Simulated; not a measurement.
# TiNaS2, a composed functional: a self-consistent calculation at fixed positions

Program: an electronic-structure code (development build), plane waves with its own PAW datasets. The cell is strained, with displaced atoms. It was generated, and needn't be a real material.

## Input

Lengths are in Å, energies in eV and positions fractional. Keys for the starting density, mixing and convergence are left out.

```yaml
crystal:
  lattice:
    - [1.694365, 2.885496, -0.030735]
    - [-1.755667, 2.920889, 0.007086]
    - [-1.810024, 0.958423, 6.743479]
  atoms:
    - { symbol: Ti, position: [0.005003, 0.016094, 0.979457], spin: 1.0 }
    - { symbol: Na, position: [0.480086, 0.977185, 0.495445] }
    - { symbol: S, position: [0.248401, 0.492907, 0.811692] }
    - { symbol: S, position: [0.715255, 0.499917, 0.180963] }
kpoints:
  mp_grid: { grid: [4, 4, 2], shift: [0, 0, 0] }
magnetization:
  spin_polarized: true
scf:
  occupations: { method: fermi_dirac, width: 0.0164 }
hamiltonian:
  pseudopotentials: { kind: paw }
  xc:
    exchange: pbe
    correlation: pbe
    exx: { coeff: 0.185, omega: 0.19 }
basis:
  ecutwfc: 420
```

## Result

The hybrid ran on the mesh above. Its free energy and density were then corrected to a 6×6×3 mesh, by adding the change that a PBE run showed between the two meshes.

- Free energy: -5795.2093 eV per cell, -1448.8023 eV per atom (its zero depends on the PAW datasets)
- Valence electrons: 33
- k-points at the start of the run: 20
- Spin: collinear
- Total spin moment of the cell: about 0.6 μB

Electrons near each atom are the smooth valence density's integral over a sphere (radii in Å: Ti 1.40, Na 1.40, S 1.32). The spheres may overlap, only waves up to 11 Å⁻¹ are summed, and the values aren't ionic charges. The spin moments are the program's own, from other spheres that don't overlap.

| Atom | Electrons | Spin moment, μB |
|---|---|---|
| Ti 1 | 11.57 | 0.24 |
| Na 2 | 8.30 | 0.00 |
| S 3 | 5.75 | 0.00 |
| S 4 | 5.59 | -0.01 |

Long-wave Fourier components of the smooth valence density, as its integral over the cell times exp(-iG·r), in electrons:

| h k l | d, Å | Re | Im |
|---|---|---|---|
| 0 0 1 | 6.727 | 6.43 | 1.20 |
| 0 0 2 | 3.364 | 10.1 | 2.21 |
| 0 1 1 | 2.967 | -1.32 | -1.04 |
| 1 0 0 | 2.898 | 0.06 | -1.12 |
| 1 1 0 | 2.877 | 1.08 | -2.62 |
| 0 1 0 | 2.858 | 8.49 | 0.11 |
| 1 0 -1 | 2.839 | 8.72 | -0.94 |
| 1 1 1 | 2.783 | 8.94 | 1.21 |
| 0 1 2 | 2.591 | 15.2 | 2.42 |
| 1 1 -1 | 2.525 | 15.5 | 0.25 |
| 1 0 1 | 2.514 | 15.4 | 1.97 |
| 1 0 -2 | 2.402 | -2.43 | -2.26 |
| 0 1 -1 | 2.387 | -1.54 | -2.02 |
| 1 1 2 | 2.347 | -2.22 | -1.64 |

This state isn't known to be the ground state.
